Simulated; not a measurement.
# PtH2Cl6Br, a composed functional: a self-consistent calculation at fixed positions

Program: an electronic-structure code (development build), plane waves with its own PAW datasets. The cell is a crystal's, with a point defect. It was generated, and needn't be a real material.

## Input

Lengths are in Å, energies in eV and positions fractional. Keys for the starting density, mixing and convergence are left out.

```yaml
crystal:
  lattice:
    - [0.085457, 4.804138, 4.983994]
    - [4.718681, 0.231216, 4.838235]
    - [4.856751, 4.79645, 0.093145]
  atoms:
    - { symbol: Pt, position: [0.971645, 0.004692, 0.999946] }
    - { symbol: H, position: [0.248368, 0.250247, 0.234729] }
    - { symbol: H, position: [0.742451, 0.759514, 0.760833] }
    - { symbol: Cl, position: [0.78847, 0.236714, 0.192348] }
    - { symbol: Cl, position: [0.182477, 0.773116, 0.280051] }
    - { symbol: Cl, position: [0.225945, 0.79352, 0.739088] }
    - { symbol: Cl, position: [0.761125, 0.223631, 0.766592] }
    - { symbol: Cl, position: [0.211314, 0.233315, 0.794815] }
    - { symbol: Cl, position: [0.811578, 0.747646, 0.251999] }
    - { symbol: Br, position: [0.437661, 0.1571, 0.022783] }
kpoints:
  mp_grid: { grid: [3, 4, 3], shift: [0.5, 0.5, 0.5] }
magnetization:
  spin_polarized: false
scf:
  occupations: { method: fermi_dirac }
  lower_state_search: "off"
hamiltonian:
  pseudopotentials: { kind: paw }
  xc: { exchange: r2scan, correlation: pbesol }
total_charge: 1
basis:
  ecutwfc: 500
```

## Result

- Free energy: -21897.2622 eV per cell, -2189.7262 eV per atom (its zero depends on the PAW datasets)
- Energy extrapolated to zero smearing: -21897.1716 eV per cell
- Valence electrons: 68
- k-points at the start of the run: 18
- Spin: not polarised

Electrons near each atom are the smooth valence density's integral over a sphere (radii in Å: Pt 1.40, H 0.66, Cl 1.28, Br 1.40). The spheres may overlap, only waves up to 11 Å⁻¹ are summed, and the values aren't ionic charges.

| Atom | Electrons |
|---|---|
| Pt 1 | 18.07 |
| H 2 | 0.59 |
| H 3 | 0.33 |
| Cl 4 | 6.52 |
| Cl 5 | 6.18 |
| Cl 6 | 6.26 |
| Cl 7 | 6.53 |
| Cl 8 | 6.25 |
| Cl 9 | 6.47 |
| Br 10 | 6.23 |

Long-wave Fourier components of the smooth valence density, as its integral over the cell times exp(-iG·r), in electrons:

| h k l | d, Å | Re | Im |
|---|---|---|---|
| 1 1 1 | 5.659 | 15.6 | 5.32 |
| 1 0 0 | 5.519 | 18.5 | 0.65 |
| 0 0 1 | 5.513 | 22.9 | -0.66 |
| 0 1 0 | 5.300 | 21.8 | -4.44 |
| 1 1 0 | 4.860 | 19.8 | 5.42 |
| 0 1 1 | 4.741 | 25.2 | -8.15 |
| 1 0 1 | 4.676 | 18.4 | 0.60 |
| 2 1 1 | 3.458 | 9.21 | 2.93 |
| 1 0 -1 | 3.415 | 2.44 | 4.27 |
| 1 1 2 | 3.412 | 2.74 | 0.63 |
| 1 2 1 | 3.372 | 5.61 | 5.95 |
| 0 1 -1 | 3.288 | 6.81 | -7.84 |
| 1 -1 0 | 3.252 | 4.86 | -3.10 |
| 2 2 1 | 2.958 | 8.78 | 1.17 |

This state isn't known to be the ground state.
